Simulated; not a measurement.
# Na4Mg2Pb2, r2SCAN: a self-consistent calculation at fixed positions

Program: an electronic-structure code (development build), plane waves with its own PAW datasets. The cell matches entry 4338303 of the Crystallography Open Database, at 1.041 times its volume per atom.

## Input

Lengths are in Å, energies in eV and positions fractional. Keys for the starting density, mixing and convergence are left out.

```yaml
crystal:
  lattice:
    - [5.178262, 0.0, 0.0]
    - [-2.589131, 4.484507, 0.0]
    - [0.0, 0.0, 10.30687]
  atoms:
    - { symbol: Na, position: [0.3333, 0.6667, 0.5808] }
    - { symbol: Na, position: [0.6666, 0.3333, 0.0808] }
    - { symbol: Na, position: [0.3333, 0.6667, 0.9192] }
    - { symbol: Na, position: [0.6667, 0.3334, 0.4192] }
    - { symbol: Mg, position: [0.0, 0.0, 0.25] }
    - { symbol: Mg, position: [0.0, 0.0, 0.75] }
    - { symbol: Pb, position: [0.3333, 0.6667, 0.25] }
    - { symbol: Pb, position: [0.6666, 0.3333, 0.75] }
kpoints:
  mp_grid: { grid: [4, 4, 2], shift: [0.0, 0.0, 0.5] }
magnetization:
  spin_polarized: false
scf:
  occupations: { method: fermi_dirac }
  lower_state_search: "off"
hamiltonian:
  pseudopotentials: { kind: paw }
  xc: r2scan
basis:
  ecutwfc: 500
```

## Result

- Free energy: -33650.7509 eV per cell, -4206.3439 eV per atom (its zero depends on the PAW datasets)
- Energy extrapolated to zero smearing: -33650.7312 eV per cell
- Valence electrons: 84
- k-points at the start of the run: 16
- Spin: not polarised

Electrons near each atom are the smooth valence density's integral over a sphere (radii in Å: Na 1.40, Mg 1.40, Pb 1.40). The spheres may overlap, only waves up to 11 Å⁻¹ are summed, and the values aren't ionic charges.

| Atom | Electrons |
|---|---|
| Na 1 | 8.21 |
| Na 2 | 8.21 |
| Na 3 | 8.21 |
| Na 4 | 8.21 |
| Mg 5 | 8.77 |
| Mg 6 | 8.77 |
| Pb 7 | 12.15 |
| Pb 8 | 12.15 |

Long-wave Fourier components of the smooth valence density, as its integral over the cell times exp(-iG·r), in electrons:

| h k l | d, Å | Re | Im |
|---|---|---|---|
| 0 0 2 | 5.153 | -23.1 | 0.00 |
| 0 1 0 | 4.484 | -9.25 | 0.00 |
| 1 0 0 | 4.484 | -9.26 | -0.01 |
| 1 -1 0 | 4.484 | -9.26 | -0.01 |
| 0 1 1 | 4.112 | 4.74 | 0.00 |
| 0 1 -1 | 4.112 | -4.73 | 0.00 |
| 1 0 1 | 4.112 | -4.74 | -0.01 |
| 1 0 -1 | 4.112 | 4.73 | 0.00 |
| 1 -1 1 | 4.112 | 4.73 | 0.00 |
| 1 -1 -1 | 4.112 | -4.73 | 0.00 |
| 0 1 2 | 3.383 | -13.7 | 0.00 |
| 0 1 -2 | 3.383 | -13.7 | 0.00 |
| 1 0 2 | 3.383 | -13.7 | 0.00 |
| 1 0 -2 | 3.383 | -13.7 | 0.00 |

This state isn't known to be the ground state.
